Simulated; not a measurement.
# Pt4Zr4In4, r2SCAN: a self-consistent calculation at fixed positions

Program: an electronic-structure code (development build), plane waves with its own PAW datasets. The cell is a known structure type with other elements put in, at an estimated volume. It was generated, and needn't be a real material.

## Input

Lengths are in Å, energies in eV and positions fractional. Keys for the starting density, mixing and convergence are left out.

```yaml
crystal:
  lattice:
    - [6.94248, 0.0, 0.0]
    - [0.0, 4.144988, 0.0]
    - [0.0, 0.0, 7.992177]
  atoms:
    - { symbol: Pt, position: [0.14473, 0.25, 0.06331] }
    - { symbol: Pt, position: [0.35527, 0.75, 0.56331] }
    - { symbol: Pt, position: [0.64473, 0.25, 0.43669] }
    - { symbol: Pt, position: [0.85527, 0.75, 0.93669] }
    - { symbol: Zr, position: [0.02709, 0.25, 0.68275] }
    - { symbol: Zr, position: [0.47291, 0.75, 0.18275] }
    - { symbol: Zr, position: [0.52709, 0.25, 0.81725] }
    - { symbol: Zr, position: [0.97291, 0.75, 0.31725] }
    - { symbol: In, position: [0.25502, 0.25, 0.3786] }
    - { symbol: In, position: [0.24498, 0.75, 0.8786] }
    - { symbol: In, position: [0.75502, 0.25, 0.1214] }
    - { symbol: In, position: [0.74498, 0.75, 0.6214] }
kpoints:
  mp_grid: { grid: [3, 4, 3], shift: [0.0, 0.5, 0.5] }
magnetization:
  spin_polarized: false
scf:
  occupations: { method: gaussian, width: 0.0592 }
  lower_state_search: "off"
hamiltonian:
  pseudopotentials: { kind: paw }
  xc: r2scan
basis:
  ecutwfc: 500
```

## Result

- Free energy: -89381.7931 eV per cell, -7448.4828 eV per atom (its zero depends on the PAW datasets)
- Energy extrapolated to zero smearing: -89381.7838 eV per cell
- Valence electrons: 172
- k-points at the start of the run: 8
- Spin: not polarised

Electrons near each atom are the smooth valence density's integral over a sphere (radii in Å: Pt 1.40, Zr 1.40, In 1.40). The spheres may overlap, only waves up to 11 Å⁻¹ are summed, and the values aren't ionic charges.

| Atom | Electrons |
|---|---|
| Pt 1 | 17.10 |
| Pt 2 | 17.10 |
| Pt 3 | 17.10 |
| Pt 4 | 17.10 |
| Zr 5 | 9.89 |
| Zr 6 | 9.89 |
| Zr 7 | 9.89 |
| Zr 8 | 9.89 |
| In 9 | 11.95 |
| In 10 | 11.95 |
| In 11 | 11.95 |
| In 12 | 11.95 |

Long-wave Fourier components of the smooth valence density, as its integral over the cell times exp(-iG·r), in electrons:

| h k l | d, Å | Re | Im |
|---|---|---|---|
| 1 0 1 | 5.241 | 20.4 | 0.00 |
| 1 0 -1 | 5.241 | 20.4 | 0.00 |
| 0 0 2 | 3.996 | 18.9 | 0.00 |
| 0 1 1 | 3.680 | -18.1 | 0.00 |
| 0 1 -1 | 3.680 | 18.1 | 0.00 |
| 2 0 0 | 3.471 | -20.4 | 0.00 |
| 1 0 2 | 3.463 | 2.84 | 0.00 |
| 1 0 -2 | 3.463 | -2.84 | 0.00 |
| 1 1 1 | 3.251 | -8.83 | 0.00 |
| 1 1 -1 | 3.251 | -8.83 | 0.00 |
| 1 -1 1 | 3.251 | 8.83 | 0.00 |
| 1 -1 -1 | 3.251 | 8.83 | 0.00 |
| 2 0 1 | 3.184 | -8.32 | 0.00 |
| 2 0 -1 | 3.184 | 8.32 | 0.00 |

This state isn't known to be the ground state.
